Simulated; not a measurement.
# U2Mn4, PBEsol: a self-consistent calculation at fixed positions

Program: an electronic-structure code (development build), plane waves with its own PAW datasets. The cell matches entry 1522356 of the Crystallography Open Database, at 1.000 times its volume per atom.

## Input

Lengths are in Å, energies in eV and positions fractional. Keys for the starting density, mixing and convergence are left out.

```yaml
crystal:
  lattice:
    - [-2.40815, 2.6239, 3.591]
    - [2.40815, -2.6239, 3.591]
    - [2.40815, 2.6239, -3.591]
  atoms:
    - { symbol: U, position: [0.3845, 0.1345, 0.25], spin: 2.0 }
    - { symbol: U, position: [0.6155, 0.8655, 0.75], spin: 2.0 }
    - { symbol: Mn, position: [0.0, 0.0, 0.5], spin: 4.5 }
    - { symbol: Mn, position: [0.0, 0.5, 0.0], spin: 4.5 }
    - { symbol: Mn, position: [0.5, 0.5, 0.0], spin: 4.5 }
    - { symbol: Mn, position: [0.0, 0.5, 0.5], spin: 4.5 }
kpoints:
  mp_grid: { grid: [4, 5, 5], shift: [0.5, 0.5, 0.5] }
magnetization:
  spin_polarized: true
scf:
  occupations: { method: cold, width: 0.0303 }
hamiltonian:
  pseudopotentials: { kind: paw }
  xc: pbesol
basis:
  ecutwfc: 420
```

## Result

- Free energy: -43287.0067 eV per cell, -7214.5011 eV per atom (its zero depends on the PAW datasets)
- Energy extrapolated to zero smearing: -43287.0066 eV per cell
- Valence electrons: 88
- k-points at the start of the run: 50
- Spin: collinear
- Total spin moment of the cell: about 3.3 μB

Electrons near each atom are the smooth valence density's integral over a sphere (radii in Å: U 1.40, Mn 1.40). The spheres may overlap, only waves up to 11 Å⁻¹ are summed, and the values aren't ionic charges. The spin moments are the program's own, from other spheres that don't overlap.

| Atom | Electrons | Spin moment, μB |
|---|---|---|
| U 1 | 11.23 | -1.02 |
| U 2 | 11.23 | -1.02 |
| Mn 3 | 14.97 | 1.25 |
| Mn 4 | 14.97 | 1.25 |
| Mn 5 | 14.96 | 1.52 |
| Mn 6 | 14.95 | 1.54 |

Long-wave Fourier components of the smooth valence density, as the integral over the cell of the density times exp(-iG·r), in electrons:

| h k l | d, Å | Re | Im |
|---|---|---|---|
| 0 1 -1 | 4.237 | -11.9 | 0.00 |
| 1 0 0 | 4.237 | 11.9 | 0.00 |
| 0 1 0 | 4.000 | -13.5 | 0.00 |
| 1 0 -1 | 4.000 | -13.5 | 0.00 |
| 1 1 -1 | 3.591 | -1.77 | 0.00 |
| 1 -1 1 | 2.624 | -8.41 | 0.00 |
| 0 2 -1 | 2.524 | 7.57 | 0.00 |
| 1 1 0 | 2.524 | -7.56 | 0.00 |
| 1 1 -2 | 2.524 | 7.57 | 0.00 |
| 2 0 -1 | 2.524 | -7.56 | 0.00 |
| 1 -1 -1 | 2.408 | 6.69 | 0.00 |
| 0 1 -2 | 2.194 | -19.8 | 0.00 |
| 1 0 1 | 2.194 | -19.8 | 0.00 |
| 1 -2 1 | 2.194 | -19.8 | 0.00 |

This state isn't known to be the ground state. An open f shell has many self-consistent states, and a run often ends in a higher one.
